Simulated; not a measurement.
# Al, PBE: a self-consistent calculation at fixed positions

Program: an electronic-structure code (development build), plane waves with its own PAW datasets. The system is an isolated atom, molecule or cluster in a periodic box.

## Input

Lengths are in Å, energies in eV and positions fractional. Keys for the starting density, mixing and convergence are left out.

```yaml
crystal:
  lattice:
    - [10.839349, 0.0, 0.0]
    - [0.0, 10.839349, 0.0]
    - [0.0, 0.0, 10.839349]
  atoms:
    - { symbol: Al, position: [0.5, 0.5, 0.5], spin: 1.0 }
kpoints:
  mp_grid: { grid: [1, 1, 1], shift: [0.0, 0.0, 0.0] }
magnetization:
  spin_polarized: true
scf:
  occupations: { method: gaussian, width: 0.0482 }
hamiltonian:
  pseudopotentials: { kind: paw }
  xc: pbe
basis:
  ecutwfc: 420
```

## Result

- Free energy: -534.0680 eV per cell, -534.0680 eV per atom (its zero depends on the PAW datasets)
- Energy extrapolated to zero smearing: -534.0680 eV per cell
- Valence electrons: 3
- k-points at the start of the run: 1 (the crystal's symmetry wasn't imposed)
- Spin: collinear
- Total spin moment of the cell: about 1.0 μB

Electrons near each atom are the smooth valence density's integral over a sphere (radii in Å: Al 1.40). The spheres may overlap, only waves up to 11 Å⁻¹ are summed, and the values aren't ionic charges. The spin moments are the program's own, from other spheres that don't overlap.

| Atom | Electrons | Spin moment, μB |
|---|---|---|
| Al 1 | 1.54 | 1.00 |

Long-wave Fourier components of the smooth valence density, as its integral over the cell times exp(-iG·r), in electrons:

| h k l | d, Å | Re | Im |
|---|---|---|---|
| 0 0 1 | 10.839 | -2.59 | 0.00 |
| 0 1 0 | 10.839 | -2.58 | 0.00 |
| 1 0 0 | 10.839 | -2.59 | 0.00 |
| 0 1 1 | 7.665 | 2.11 | 0.00 |
| 0 1 -1 | 7.665 | 2.36 | 0.00 |
| 1 0 1 | 7.665 | 2.36 | 0.00 |
| 1 0 -1 | 7.665 | 2.12 | 0.00 |
| 1 1 0 | 7.665 | 2.36 | 0.00 |
| 1 -1 0 | 7.665 | 2.11 | 0.00 |
| 1 1 1 | 6.258 | -2.04 | 0.00 |
| 1 1 -1 | 6.258 | -2.05 | 0.00 |
| 1 -1 1 | 6.258 | -2.04 | 0.00 |
| 1 -1 -1 | 6.258 | -1.63 | 0.00 |
| 0 0 2 | 5.420 | 1.69 | 0.00 |

This state isn't known to be the ground state.
